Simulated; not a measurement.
# O4Cl2Cd2Bi2, r2SCAN: a self-consistent calculation at fixed positions

Program: an electronic-structure code (development build), plane waves with its own PAW datasets. The cell is a crystal's, with a point defect. It was generated, and needn't be a real material.

## Input

Lengths are in Å, energies in eV and positions fractional. Keys for the starting density, mixing and convergence are left out.

```yaml
crystal:
  lattice:
    - [7.855387, 0.123309, 0.079106]
    - [0.067274, 4.106947, 0.023402]
    - [-1.191871, 0.013883, 5.829571]
  atoms:
    - { symbol: O, position: [0.880462, 0.257395, 0.530221] }
    - { symbol: O, position: [0.13471, 0.775083, 0.473743] }
    - { symbol: O, position: [0.404575, 0.249479, 0.556425] }
    - { symbol: O, position: [0.600843, 0.733433, 0.444156] }
    - { symbol: Cl, position: [0.813685, 0.733897, 0.025147] }
    - { symbol: Cd, position: [0.171362, 0.246885, 0.966859] }
    - { symbol: Cd, position: [0.901261, 0.750641, 0.669501] }
    - { symbol: Cl, position: [0.088288, 0.237226, 0.336105] }
    - { symbol: Bi, position: [0.600839, 0.259, 0.315195] }
    - { symbol: Bi, position: [0.40785, 0.740594, 0.692182] }
kpoints:
  mp_grid: { grid: [3, 5, 3], shift: [0.0, 0.0, 0.0] }
magnetization:
  spin_polarized: false
scf:
  occupations: { method: fermi_dirac, width: 0.0134 }
  lower_state_search: "off"
hamiltonian:
  pseudopotentials: { kind: paw }
  xc: r2scan
basis:
  ecutwfc: 500
```

## Result

- Free energy: -45794.8764 eV per cell, -4579.4876 eV per atom (its zero depends on the PAW datasets)
- Energy extrapolated to zero smearing: -45794.8756 eV per cell
- Valence electrons: 108
- k-points at the start of the run: 23
- Spin: not polarised

Electrons near each atom are the smooth valence density's integral over a sphere (radii in Å: O 0.95, Cl 1.28, Cd 1.40, Bi 1.40). The spheres may overlap, only waves up to 11 Å⁻¹ are summed, and the values aren't ionic charges.

| Atom | Electrons |
|---|---|
| O 1 | 5.60 |
| O 2 | 5.48 |
| O 3 | 5.68 |
| O 4 | 5.73 |
| Cl 5 | 6.27 |
| Cd 6 | 18.69 |
| Cd 7 | 18.78 |
| Cl 8 | 6.19 |
| Bi 9 | 12.72 |
| Bi 10 | 12.72 |

Long-wave Fourier components of the smooth valence density, as its integral over the cell times exp(-iG·r), in electrons:

| h k l | d, Å | Re | Im |
|---|---|---|---|
| 1 0 0 | 7.709 | 8.66 | -2.63 |
| 0 0 1 | 5.841 | -19.2 | 13.6 |
| 1 0 -1 | 5.152 | 3.26 | -22.3 |
| 1 0 1 | 4.279 | 13.2 | -3.98 |
| 0 1 0 | 4.105 | -0.89 | -0.17 |
| 2 0 0 | 3.854 | 5.08 | 0.65 |
| 1 1 0 | 3.675 | -14.6 | 0.72 |
| 1 -1 0 | 3.574 | 18.2 | -4.39 |
| 2 0 -1 | 3.542 | 13.8 | -15.9 |
| 0 1 1 | 3.376 | -23.7 | -14.7 |
| 0 1 -1 | 3.341 | 23.5 | -14.4 |
| 1 1 -1 | 3.231 | -16.1 | -0.47 |
| 1 -1 -1 | 3.191 | 15.3 | 2.03 |
| 1 1 1 | 3.003 | -16.6 | -15.9 |

This state isn't known to be the ground state.
